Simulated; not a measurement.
# K2PtS2, r2SCAN: a self-consistent calculation at fixed positions

Program: an electronic-structure code (development build), plane waves with its own PAW datasets. The cell is strained, with displaced atoms. It was generated, and needn't be a real material.

## Input

Lengths are in Å, energies in eV and positions fractional. Keys for the starting density, mixing and convergence are left out.

```yaml
crystal:
  lattice:
    - [0.030363, 0.032491, 3.521534]
    - [4.548586, -3.558906, 1.768353]
    - [4.623269, 3.697931, -1.689104]
  atoms:
    - { symbol: K, position: [0.494672, 0.690808, 0.6993] }
    - { symbol: K, position: [0.492173, 0.317729, 0.315867] }
    - { symbol: Pt, position: [0.027438, 0.990649, 0.019321] }
    - { symbol: S, position: [0.690142, 0.791322, 0.205373] }
    - { symbol: S, position: [0.297892, 0.217522, 0.80602] }
kpoints:
  mp_grid: { grid: [6, 3, 3], shift: [0.5, 0.5, 0.5] }
magnetization:
  spin_polarized: false
scf:
  occupations: { method: fermi_dirac }
  lower_state_search: "off"
hamiltonian:
  pseudopotentials: { kind: paw }
  xc: r2scan
basis:
  ecutwfc: 500
```

## Result

- Free energy: -17438.6973 eV per cell, -3487.7395 eV per atom (its zero depends on the PAW datasets)
- Energy extrapolated to zero smearing: -17438.6972 eV per cell
- Valence electrons: 48
- k-points at the start of the run: 27
- Spin: not polarised

Electrons near each atom are the smooth valence density's integral over a sphere (radii in Å: K 1.40, Pt 1.40, S 1.32). The spheres may overlap, only waves up to 11 Å⁻¹ are summed, and the values aren't ionic charges.

| Atom | Electrons |
|---|---|
| K 1 | 7.86 |
| K 2 | 7.86 |
| Pt 3 | 17.36 |
| S 4 | 5.67 |
| S 5 | 5.47 |

Long-wave Fourier components of the smooth valence density, as the integral over the cell of the density times exp(-iG·r), in electrons:

| h k l | d, Å | Re | Im |
|---|---|---|---|
| 0 0 1 | 5.787 | 13.2 | -1.73 |
| 0 1 0 | 5.624 | 12.0 | 0.98 |
| 0 1 1 | 4.584 | 13.2 | -0.72 |
| 0 1 -1 | 3.643 | 18.1 | 2.46 |
| 1 1 0 | 3.305 | 9.67 | -1.36 |
| 1 0 -1 | 3.268 | 9.50 | -0.71 |
| 1 0 0 | 3.192 | -1.15 | -2.49 |
| 1 1 -1 | 3.148 | -0.19 | -0.60 |
| 0 0 2 | 2.894 | -1.03 | -1.55 |
| 0 1 2 | 2.848 | 20.4 | -3.11 |
| 0 2 0 | 2.812 | -0.65 | 1.79 |
| 0 2 1 | 2.789 | 19.2 | -0.95 |
| 1 1 1 | 2.655 | 14.2 | -2.40 |
| 1 2 0 | 2.598 | 15.1 | -0.59 |

This state isn't known to be the ground state.
